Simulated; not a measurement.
# FPd2, r2SCAN: a self-consistent calculation at fixed positions

Program: an electronic-structure code (development build), plane waves with its own PAW datasets. The cell is a known structure type with other elements put in, at an estimated volume. It was generated, and needn't be a real material.

## Input

Lengths are in Å, energies in eV and positions fractional. Keys for the starting density, mixing and convergence are left out.

```yaml
crystal:
  lattice:
    - [2.77208033, 0.0, 0.0]
    - [-1.38604067, 2.40069579, 0.0]
    - [0.0, 0.0, 5.30391403]
  atoms:
    - { symbol: F, position: [0.0, 0.0, 0.0] }
    - { symbol: Pd, position: [0.6667, 0.3333, 0.306] }
    - { symbol: Pd, position: [0.3333, 0.6667, 0.694] }
kpoints:
  mp_grid: { grid: [7, 7, 4], shift: [0.0, 0.0, 0.5] }
magnetization:
  spin_polarized: false
scf:
  occupations: { method: fermi_dirac }
  lower_state_search: "off"
hamiltonian:
  pseudopotentials: { kind: paw }
  xc: r2scan
basis:
  ecutwfc: 500
```

## Result

- Free energy: -14779.2572 eV per cell, -4926.4191 eV per atom (its zero depends on the PAW datasets)
- Energy extrapolated to zero smearing: -14779.1727 eV per cell
- Valence electrons: 43
- k-points at the start of the run: 56
- Spin: not polarised

Electrons near each atom are the smooth valence density's integral over a sphere (radii in Å: F 0.96, Pd 1.40). The spheres may overlap, only waves up to 11 Å⁻¹ are summed, and the values aren't ionic charges.

| Atom | Electrons |
|---|---|
| F 1 | 6.75 |
| Pd 2 | 17.40 |
| Pd 3 | 17.40 |

Long-wave Fourier components of the smooth valence density, as its integral over the cell times exp(-iG·r), in electrons:

| h k l | d, Å | Re | Im |
|---|---|---|---|
| 0 0 1 | 5.304 | -4.33 | 0.00 |
| 0 0 2 | 2.652 | -10.8 | 0.00 |
| 0 1 0 | 2.401 | -4.75 | 0.00 |
| 1 0 0 | 2.401 | -4.75 | 0.00 |
| 1 -1 0 | 2.401 | -4.76 | 0.00 |
| 0 1 1 | 2.187 | -6.42 | 0.00 |
| 0 1 -1 | 2.187 | 21.0 | 0.00 |
| 1 0 1 | 2.187 | 21.0 | 0.00 |
| 1 0 -1 | 2.187 | -6.42 | 0.00 |
| 1 -1 1 | 2.187 | -6.41 | 0.00 |
| 1 -1 -1 | 2.187 | 21.0 | 0.00 |
| 0 1 2 | 1.780 | 15.0 | 0.00 |
| 0 1 -2 | 1.780 | 1.32 | 0.00 |
| 1 0 2 | 1.780 | 1.32 | 0.00 |

This state isn't known to be the ground state.
